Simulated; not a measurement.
# Cr4Tb3Ge4, LDA: a self-consistent calculation at fixed positions

Program: an electronic-structure code (development build), plane waves with its own PAW datasets. The cell is a known structure type with other elements put in, at an estimated volume. It was generated, and needn't be a real material.

## Input

Lengths are in Å, energies in eV and positions fractional. Keys for the starting density, mixing and convergence are left out.

```yaml
crystal:
  lattice:
    - [0.0, 0.0, 4.20806075]
    - [0.0, -6.67024514, 0.0]
    - [6.98677605, 3.33512257, -2.10403038]
  atoms:
    - { symbol: Cr, position: [0.3288, 0.1448, 0.6576] }
    - { symbol: Cr, position: [0.6712, 0.8552, 0.3424] }
    - { symbol: Cr, position: [0.3288, 0.5128, 0.6576] }
    - { symbol: Cr, position: [0.6712, 0.4872, 0.3424] }
    - { symbol: Tb, position: [0.1324, 0.1324, 0.2648] }
    - { symbol: Tb, position: [0.8676, 0.8676, 0.7352] }
    - { symbol: Ge, position: [0.217, 0.717, 0.434] }
    - { symbol: Ge, position: [0.783, 0.283, 0.566] }
    - { symbol: Tb, position: [0.0, 0.5, 0.0] }
    - { symbol: Ge, position: [0.5, 0.808, 0.0] }
    - { symbol: Ge, position: [0.5, 0.192, 0.0] }
kpoints:
  mp_grid: { grid: [5, 3, 3], shift: [0.5, 0.0, 0.5] }
magnetization:
  spin_polarized: false
scf:
  occupations: { method: fermi_dirac, width: 0.0819 }
  lower_state_search: "off"
hamiltonian:
  pseudopotentials: { kind: paw }
  xc: lda
basis:
  ecutwfc: 420
```

## Result

- Free energy: -59344.7558 eV per cell, -5394.9778 eV per atom (its zero depends on the PAW datasets)
- Energy extrapolated to zero smearing: -59343.8173 eV per cell
- Valence electrons: 169
- k-points at the start of the run: 16
- Spin: not polarised

Electrons near each atom are the smooth valence density's integral over a sphere (radii in Å: Cr 1.40, Tb 1.40, Ge 1.40). The spheres may overlap, only waves up to 11 Å⁻¹ are summed, and the values aren't ionic charges.

| Atom | Electrons |
|---|---|
| Cr 1 | 13.53 |
| Cr 2 | 13.53 |
| Cr 3 | 13.53 |
| Cr 4 | 13.53 |
| Tb 5 | 17.02 |
| Tb 6 | 17.02 |
| Ge 7 | 13.34 |
| Ge 8 | 13.34 |
| Tb 9 | 16.88 |
| Ge 10 | 13.23 |
| Ge 11 | 13.23 |

Long-wave Fourier components of the smooth valence density, as its integral over the cell times exp(-iG·r), in electrons:

| h k l | d, Å | Re | Im |
|---|---|---|---|
| 0 0 1 | 6.987 | -12.2 | 0.00 |
| 0 1 0 | 6.020 | -0.13 | 0.00 |
| 0 1 -1 | 6.020 | -0.13 | 0.00 |
| 1 0 0 | 4.029 | -5.81 | 0.00 |
| 1 0 -1 | 4.029 | -5.81 | 0.00 |
| 0 1 1 | 3.819 | 2.39 | 0.00 |
| 0 1 -2 | 3.819 | 2.39 | 0.00 |
| 1 1 -1 | 3.559 | 1.20 | 0.00 |
| 1 -1 0 | 3.559 | 1.20 | 0.00 |
| 0 0 2 | 3.493 | 6.24 | 0.00 |
| 0 2 -1 | 3.335 | 15.9 | 0.00 |
| 1 -1 -1 | 3.171 | -11.9 | 0.00 |
| 1 1 0 | 3.171 | -11.9 | 0.00 |
| 1 1 -2 | 3.171 | -11.9 | 0.00 |

This state isn't known to be the ground state.
